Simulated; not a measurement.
# Cl2, PBE: a self-consistent calculation at fixed positions

Program: an electronic-structure code (development build), plane waves with its own PAW datasets. The cell is a known structure type with other elements put in, at an estimated volume. It was generated, and needn't be a real material.

## Input

Lengths are in Å, energies in eV and positions fractional. Keys for the starting density, mixing and convergence are left out.

```yaml
crystal:
  lattice:
    - [1.757515, 3.044102, 0.0]
    - [-1.757515, 3.044102, 0.0]
    - [0.0, 0.0, 5.477182]
  atoms:
    - { symbol: Cl, position: [0.33333, 0.33334, 0.25] }
    - { symbol: Cl, position: [0.66666, 0.66667, 0.75] }
kpoints:
  mp_grid: { grid: [6, 6, 4], shift: [0.0, 0.0, 0.5] }
magnetization:
  spin_polarized: false
scf:
  occupations: { method: fermi_dirac }
  lower_state_search: "off"
hamiltonian:
  pseudopotentials: { kind: paw }
  xc: pbe
basis:
  ecutwfc: 420
```

## Result

- Free energy: -2156.9920 eV per cell, -1078.4960 eV per atom (its zero depends on the PAW datasets)
- Energy extrapolated to zero smearing: -2156.8860 eV per cell
- Valence electrons: 14
- k-points at the start of the run: 14
- Spin: not polarised

Electrons near each atom are the smooth valence density's integral over a sphere (radii in Å: Cl 1.28). The spheres may overlap, only waves up to 11 Å⁻¹ are summed, and the values aren't ionic charges.

| Atom | Electrons |
|---|---|
| Cl 1 | 5.81 |
| Cl 2 | 5.81 |

Long-wave Fourier components of the smooth valence density, as its integral over the cell times exp(-iG·r), in electrons:

| h k l | d, Å | Re | Im |
|---|---|---|---|
| 0 1 0 | 3.044 | -3.43 | 0.00 |
| 1 1 0 | 3.044 | -3.43 | 0.00 |
| 1 0 0 | 3.044 | -3.43 | 0.00 |
| 0 0 2 | 2.739 | -5.88 | 0.00 |
| 0 1 1 | 2.661 | -4.81 | 0.00 |
| 0 1 -1 | 2.661 | 4.81 | 0.00 |
| 1 0 1 | 2.661 | -4.81 | 0.00 |
| 1 0 -1 | 2.661 | 4.81 | 0.00 |
| 1 1 1 | 2.661 | 4.81 | 0.00 |
| 1 1 -1 | 2.661 | -4.81 | 0.00 |
| 0 1 2 | 2.036 | 1.46 | 0.00 |
| 0 1 -2 | 2.036 | 1.46 | 0.00 |
| 1 1 2 | 2.036 | 1.46 | 0.00 |
| 1 1 -2 | 2.036 | 1.46 | 0.00 |

This state isn't known to be the ground state.
